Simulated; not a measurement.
# Cl8Pa2, r2SCAN: a self-consistent calculation at fixed positions

Program: an electronic-structure code (development build), plane waves with its own PAW datasets. The cell is strained, with displaced atoms. It was generated, and needn't be a real material.

## Input

Lengths are in Å, energies in eV and positions fractional. Keys for the starting density, mixing and convergence are left out.

```yaml
crystal:
  lattice:
    - [-4.178851, 4.138135, 3.674758]
    - [4.208576, -4.145769, 3.71659]
    - [4.419903, 4.38682, -3.683306]
  atoms:
    - { symbol: Cl, position: [0.350941, 0.775569, 0.565242] }
    - { symbol: Cl, position: [0.788624, 0.743528, 0.416712] }
    - { symbol: Cl, position: [0.752455, 0.813165, 0.955152] }
    - { symbol: Cl, position: [0.801131, 0.350198, 0.040504] }
    - { symbol: Cl, position: [0.656923, 0.200248, 0.421023] }
    - { symbol: Cl, position: [0.174102, 0.62689, 0.92601] }
    - { symbol: Cl, position: [0.286357, 0.215782, 0.055234] }
    - { symbol: Cl, position: [0.231546, 0.26645, 0.577531] }
    - { symbol: Pa, position: [0.096404, 0.869268, 0.249357] }
    - { symbol: Pa, position: [0.877988, 0.1185, 0.763176] }
kpoints:
  mp_grid: { grid: [3, 3, 3], shift: [0.5, 0.0, 0.0] }
magnetization:
  spin_polarized: false
scf:
  occupations: { method: fermi_dirac, width: 0.0185 }
hamiltonian:
  pseudopotentials: { kind: paw }
  xc: r2scan
basis:
  ecutwfc: 500
```

## Result

- Free energy: -36003.7447 eV per cell, -3600.3745 eV per atom (its zero depends on the PAW datasets)
- Energy extrapolated to zero smearing: -36003.7392 eV per cell
- Valence electrons: 82
- k-points at the start of the run: 14
- Spin: not polarised

Electrons near each atom are the smooth valence density's integral over a sphere (radii in Å: Cl 1.28, Pa 1.40). The spheres may overlap, only waves up to 11 Å⁻¹ are summed, and the values aren't ionic charges.

| Atom | Electrons |
|---|---|
| Cl 1 | 6.21 |
| Cl 2 | 6.28 |
| Cl 3 | 6.33 |
| Cl 4 | 6.30 |
| Cl 5 | 6.20 |
| Cl 6 | 6.24 |
| Cl 7 | 6.23 |
| Cl 8 | 6.24 |
| Pa 9 | 9.56 |
| Pa 10 | 9.53 |

Long-wave Fourier components of the smooth valence density, as its integral over the cell times exp(-iG·r), in electrons:

| h k l | d, Å | Re | Im |
|---|---|---|---|
| 0 0 1 | 6.235 | 2.06 | 0.12 |
| 1 -1 0 | 5.894 | 1.81 | 0.42 |
| 0 1 0 | 5.633 | 10.8 | -0.20 |
| 1 0 -1 | 5.588 | 9.37 | 1.61 |
| 0 1 -1 | 5.588 | -11.7 | -0.84 |
| 1 0 0 | 5.575 | 12.7 | 1.56 |
| 1 -1 -1 | 4.309 | 19.3 | 1.04 |
| 1 -1 1 | 4.257 | -19.6 | -1.91 |
| 1 1 -1 | 3.696 | -2.83 | 0.70 |
| 0 1 1 | 3.482 | 0.60 | -1.98 |
| 1 0 -2 | 3.464 | 3.60 | -2.34 |
| 1 0 1 | 3.455 | 5.47 | 1.26 |
| 0 1 -2 | 3.451 | -0.48 | -1.69 |
| 1 -2 0 | 3.363 | 3.64 | -0.34 |

This state isn't known to be the ground state.
